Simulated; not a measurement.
# Br6Ru2, r2SCAN: a self-consistent calculation at fixed positions

Program: an electronic-structure code (development build), plane waves with its own PAW datasets. The cell is a crystal's, with a point defect. It was generated, and needn't be a real material.

## Input

Lengths are in Å, energies in eV and positions fractional. Keys for the starting density, mixing and convergence are left out.

```yaml
crystal:
  lattice:
    - [3.286363, 5.702428, -0.093985]
    - [-3.223965, 5.666402, -0.184132]
    - [0.08135, -0.144901, 6.03057]
  atoms:
    - { symbol: Br, position: [0.309234, 0.695944, 0.250512] }
    - { symbol: Br, position: [0.314425, 0.990226, 0.743723] }
    - { symbol: Br, position: [0.995903, 0.311305, 0.259109] }
    - { symbol: Br, position: [0.699959, 0.312959, 0.751388] }
    - { symbol: Ru, position: [0.688028, 0.999971, 0.245633] }
    - { symbol: Br, position: [0.00114, 0.691379, 0.763973] }
    - { symbol: Ru, position: [0.993293, 0.00478, 0.000747] }
    - { symbol: Br, position: [0.998695, 0.00111, 0.514627] }
kpoints:
  mp_grid: { grid: [3, 3, 3], shift: [0.0, 0.0, 0.0] }
magnetization:
  spin_polarized: false
scf:
  occupations: { method: tetrahedron }
  lower_state_search: "off"
hamiltonian:
  pseudopotentials: { kind: paw }
  xc: r2scan
basis:
  ecutwfc: 500
```

## Result

- Free energy: -28531.5430 eV per cell, -3566.4429 eV per atom (its zero depends on the PAW datasets)
- Valence electrons: 74
- k-points at the start of the run: 14
- Spin: not polarised

Electrons near each atom are the smooth valence density's integral over a sphere (radii in Å: Br 1.40, Ru 1.40). The spheres may overlap, only waves up to 11 Å⁻¹ are summed, and the values aren't ionic charges.

| Atom | Electrons |
|---|---|
| Br 1 | 6.07 |
| Br 2 | 6.18 |
| Br 3 | 6.11 |
| Br 4 | 6.12 |
| Ru 5 | 14.69 |
| Br 6 | 6.16 |
| Ru 7 | 15.18 |
| Br 8 | 6.32 |

Long-wave Fourier components of the smooth valence density, as the integral over the cell of the density times exp(-iG·r), in electrons:

| h k l | d, Å | Re | Im |
|---|---|---|---|
| 0 0 1 | 6.024 | 8.88 | -7.77 |
| 1 1 0 | 5.679 | 18.9 | 7.06 |
| 1 0 0 | 5.676 | 18.9 | 8.42 |
| 0 1 0 | 5.618 | 29.9 | 0.06 |
| 1 1 -1 | 4.236 | 0.43 | -1.98 |
| 0 1 -1 | 4.210 | 8.31 | 7.64 |
| 1 0 -1 | 4.131 | 0.75 | -2.22 |
| 1 0 1 | 4.131 | 15.1 | 4.18 |
| 1 1 1 | 4.035 | 14.9 | 4.34 |
| 0 1 1 | 4.013 | 7.60 | -7.20 |
| 2 1 0 | 3.290 | -0.78 | -3.99 |
| 1 2 0 | 3.256 | 1.46 | 6.59 |
| 1 -1 0 | 3.254 | 0.73 | 7.53 |
| 0 0 2 | 3.012 | -11.7 | -0.46 |

This state isn't known to be the ground state.
